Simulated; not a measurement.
# Ce4Sb4Au4, PBE: a self-consistent calculation at fixed positions

Program: an electronic-structure code (development build), plane waves with its own PAW datasets. The cell is strained, with displaced atoms. It was generated, and needn't be a real material.

## Input

Lengths are in Å, energies in eV and positions fractional. Keys for the starting density, mixing and convergence are left out.

```yaml
crystal:
  lattice:
    - [4.68014, -0.021054, -0.028306]
    - [-2.358299, 4.07291, 0.018943]
    - [-0.10205, 0.019942, 16.96659]
  atoms:
    - { symbol: Ce, position: [2.7e-05, 0.945803, 0.998816] }
    - { symbol: Ce, position: [0.978877, 0.938674, 0.495708] }
    - { symbol: Sb, position: [0.324915, 0.610729, 0.101968] }
    - { symbol: Sb, position: [0.708617, 0.377966, 0.622582] }
    - { symbol: Sb, position: [0.391541, 0.688676, 0.381481] }
    - { symbol: Sb, position: [0.589049, 0.321947, 0.884006] }
    - { symbol: Au, position: [0.727472, 0.342726, 0.160444] }
    - { symbol: Au, position: [0.295121, 0.629796, 0.655881] }
    - { symbol: Au, position: [0.632781, 0.288454, 0.358261] }
    - { symbol: Au, position: [0.378778, 0.689682, 0.848277] }
    - { symbol: Ce, position: [0.993887, 0.978118, 0.256623] }
    - { symbol: Ce, position: [0.980953, 0.980494, 0.754787] }
kpoints:
  mp_grid: { grid: [5, 5, 1], shift: [0.5, 0.0, 0.0] }
magnetization:
  spin_polarized: false
scf:
  occupations: { method: fermi_dirac }
  lower_state_search: "off"
hamiltonian:
  pseudopotentials: { kind: paw }
  xc: pbe
basis:
  ecutwfc: 420
```

## Result

- Free energy: -104845.3334 eV per cell, -8737.1111 eV per atom (its zero depends on the PAW datasets)
- Energy extrapolated to zero smearing: -104844.7518 eV per cell
- Valence electrons: 184
- k-points at the start of the run: 13
- Spin: not polarised

Electrons near each atom are the smooth valence density's integral over a sphere (radii in Å: Ce 1.40, Sb 1.40, Au 1.40). The spheres may overlap, only waves up to 11 Å⁻¹ are summed, and the values aren't ionic charges.

| Atom | Electrons |
|---|---|
| Ce 1 | 9.30 |
| Ce 2 | 9.28 |
| Sb 3 | 13.20 |
| Sb 4 | 13.29 |
| Sb 5 | 13.35 |
| Sb 6 | 13.35 |
| Au 7 | 17.89 |
| Au 8 | 17.98 |
| Au 9 | 18.00 |
| Au 10 | 18.03 |
| Ce 11 | 9.28 |
| Ce 12 | 9.31 |

Long-wave Fourier components of the smooth valence density, as its integral over the cell times exp(-iG·r), in electrons:

| h k l | d, Å | Re | Im |
|---|---|---|---|
| 0 0 1 | 16.966 | -0.11 | 1.47 |
| 0 0 2 | 8.483 | -16.9 | 4.32 |
| 0 0 3 | 5.655 | 3.63 | -4.21 |
| 0 0 4 | 4.241 | -58.9 | 3.07 |
| 1 -1 0 | 4.071 | -17.2 | 0.26 |
| 0 1 0 | 4.062 | -25.8 | 4.21 |
| 1 0 0 | 4.040 | -24.8 | 2.92 |
| 1 -1 -1 | 3.969 | 15.1 | -1.72 |
| 0 1 1 | 3.953 | -18.7 | -3.89 |
| 0 1 -1 | 3.949 | 16.3 | 4.29 |
| 1 -1 1 | 3.948 | -8.45 | 6.22 |
| 1 0 -1 | 3.938 | -19.0 | -1.88 |
| 1 0 1 | 3.921 | 16.1 | -6.15 |
| 1 -1 -2 | 3.687 | 5.65 | -10.9 |

This state isn't known to be the ground state.
